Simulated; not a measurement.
# Ag2Ba2Y2Te6, r2SCAN: a self-consistent calculation at fixed positions

Program: an electronic-structure code (development build), plane waves with its own PAW datasets. The cell is a crystal's, with a point defect. It was generated, and needn't be a real material.

## Input

Lengths are in Å, energies in eV and positions fractional. Keys for the starting density, mixing and convergence are left out.

```yaml
crystal:
  lattice:
    - [4.468279, 0.008065, 0.003227]
    - [2.22076, -7.40028, 0.008266]
    - [-0.008171, 0.010153, -11.296075]
  atoms:
    - { symbol: Ag, position: [0.784783, 0.474167, 0.766626] }
    - { symbol: Ba, position: [0.244956, 0.521733, 0.240882] }
    - { symbol: "Y", position: [0.984025, 0.994942, 0.012244] }
    - { symbol: "Y", position: [0.016827, 0.006582, 0.498379] }
    - { symbol: Ba, position: [0.46166, 0.064396, 0.766444] }
    - { symbol: Ag, position: [0.579182, 0.92856, 0.232256] }
    - { symbol: Te, position: [0.378406, 0.282577, 0.961037] }
    - { symbol: Te, position: [0.671332, 0.723991, 0.44262] }
    - { symbol: Te, position: [0.657187, 0.729574, 0.049811] }
    - { symbol: Te, position: [0.350759, 0.297317, 0.551441] }
    - { symbol: Te, position: [0.074805, 0.830959, 0.751066] }
    - { symbol: Te, position: [0.938681, 0.148865, 0.25705] }
kpoints:
  mp_grid: { grid: [4, 3, 2], shift: [0.0, 0.5, 0.5] }
magnetization:
  spin_polarized: false
scf:
  occupations: { method: fermi_dirac }
  lower_state_search: "off"
hamiltonian:
  pseudopotentials: { kind: paw }
  xc: r2scan
basis:
  ecutwfc: 500
```

## Result

- Free energy: -76836.4914 eV per cell, -6403.0409 eV per atom (its zero depends on the PAW datasets)
- Energy extrapolated to zero smearing: -76836.4909 eV per cell
- Valence electrons: 176
- k-points at the start of the run: 12
- Spin: not polarised

Electrons near each atom are the smooth valence density's integral over a sphere (radii in Å: Ag 1.40, Ba 1.40, Y 1.40, Te 1.40). The spheres may overlap, only waves up to 11 Å⁻¹ are summed, and the values aren't ionic charges.

| Atom | Electrons |
|---|---|
| Ag 1 | 17.74 |
| Ba 2 | 7.34 |
| Y 3 | 8.83 |
| Y 4 | 8.75 |
| Ba 5 | 7.75 |
| Ag 6 | 18.25 |
| Te 7 | 14.31 |
| Te 8 | 14.21 |
| Te 9 | 14.32 |
| Te 10 | 14.21 |
| Te 11 | 14.37 |
| Te 12 | 14.31 |

Long-wave Fourier components of the smooth valence density, as its integral over the cell times exp(-iG·r), in electrons:

| h k l | d, Å | Re | Im |
|---|---|---|---|
| 0 0 1 | 11.296 | 5.35 | -2.35 |
| 0 1 0 | 7.404 | 20.9 | 4.21 |
| 0 1 -1 | 6.198 | -5.84 | 21.9 |
| 0 1 1 | 6.187 | 8.82 | -19.6 |
| 0 0 2 | 5.648 | -12.8 | -0.11 |
| 0 1 -2 | 4.495 | -5.95 | -0.54 |
| 0 1 2 | 4.487 | -3.91 | -8.90 |
| 1 0 0 | 4.282 | -7.67 | 17.0 |
| 1 1 0 | 4.274 | -19.2 | -3.02 |
| 1 0 -1 | 4.005 | -14.7 | -5.84 |
| 1 0 1 | 4.003 | 5.43 | 13.4 |
| 1 1 -1 | 3.999 | 1.24 | -8.32 |
| 1 1 1 | 3.994 | -4.78 | 11.0 |
| 0 0 3 | 3.765 | -7.11 | -4.18 |

This state isn't known to be the ground state.
